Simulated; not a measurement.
# Bi2Na6Si, r2SCAN: a self-consistent calculation at fixed positions

Program: an electronic-structure code (development build), plane waves with its own PAW datasets. The cell is a crystal's, with a point defect. It was generated, and needn't be a real material.

## Input

Lengths are in Å, energies in eV and positions fractional. Keys for the starting density, mixing and convergence are left out.

```yaml
crystal:
  lattice:
    - [5.679628, 0.083895, 0.104461]
    - [-2.767158, 4.740603, -0.059311]
    - [0.185127, -0.01449, 10.27979]
  atoms:
    - { symbol: Bi, position: [0.332976, 0.685447, 0.249766] }
    - { symbol: Bi, position: [0.683944, 0.329754, 0.73863] }
    - { symbol: Na, position: [0.986491, 0.990119, 0.254077] }
    - { symbol: Na, position: [0.977693, 0.003085, 0.739358] }
    - { symbol: Na, position: [0.304833, 0.655497, 0.573599] }
    - { symbol: Na, position: [0.67801, 0.348431, 0.082354] }
    - { symbol: Na, position: [0.360009, 0.69138, 0.917897] }
    - { symbol: Na, position: [0.661816, 0.324568, 0.41934] }
    - { symbol: Si, position: [0.837466, 0.008642, 0.964124] }
kpoints:
  mp_grid: { grid: [4, 4, 2], shift: [0.5, 0.5, 0.5] }
magnetization:
  spin_polarized: false
scf:
  occupations: { method: fermi_dirac }
  lower_state_search: "off"
hamiltonian:
  pseudopotentials: { kind: paw }
  xc: r2scan
basis:
  ecutwfc: 500
```

## Result

- Free energy: -34393.0507 eV per cell, -3821.4501 eV per atom (its zero depends on the PAW datasets)
- Energy extrapolated to zero smearing: -34392.9675 eV per cell
- Valence electrons: 88
- k-points at the start of the run: 16
- Spin: not polarised

Electrons near each atom are the smooth valence density's integral over a sphere (radii in Å: Bi 1.40, Na 1.40, Si 1.40). The spheres may overlap, only waves up to 11 Å⁻¹ are summed, and the values aren't ionic charges.

| Atom | Electrons |
|---|---|
| Bi 1 | 12.86 |
| Bi 2 | 12.85 |
| Na 3 | 8.25 |
| Na 4 | 8.41 |
| Na 5 | 8.20 |
| Na 6 | 8.25 |
| Na 7 | 8.33 |
| Na 8 | 8.20 |
| Si 9 | 2.96 |

Long-wave Fourier components of the smooth valence density, as its integral over the cell times exp(-iG·r), in electrons:

| h k l | d, Å | Re | Im |
|---|---|---|---|
| 0 0 1 | 10.275 | 1.58 | 0.39 |
| 0 0 2 | 5.137 | -20.0 | -0.75 |
| 1 0 0 | 4.946 | -8.84 | 4.76 |
| 1 -1 0 | 4.817 | -13.5 | 3.38 |
| 0 1 0 | 4.781 | -7.13 | 1.09 |
| 1 0 1 | 4.509 | -8.64 | 4.07 |
| 1 -1 1 | 4.418 | 5.71 | 2.65 |
| 1 0 -1 | 4.405 | 7.43 | 1.30 |
| 0 1 -1 | 4.341 | -5.18 | 1.43 |
| 0 1 1 | 4.329 | 10.0 | 1.81 |
| 1 -1 -1 | 4.308 | -1.55 | 2.65 |
| 1 0 2 | 3.617 | -11.7 | -3.23 |
| 1 -1 2 | 3.573 | -12.5 | 1.10 |
| 1 0 -2 | 3.511 | -12.6 | 1.10 |

This state isn't known to be the ground state.
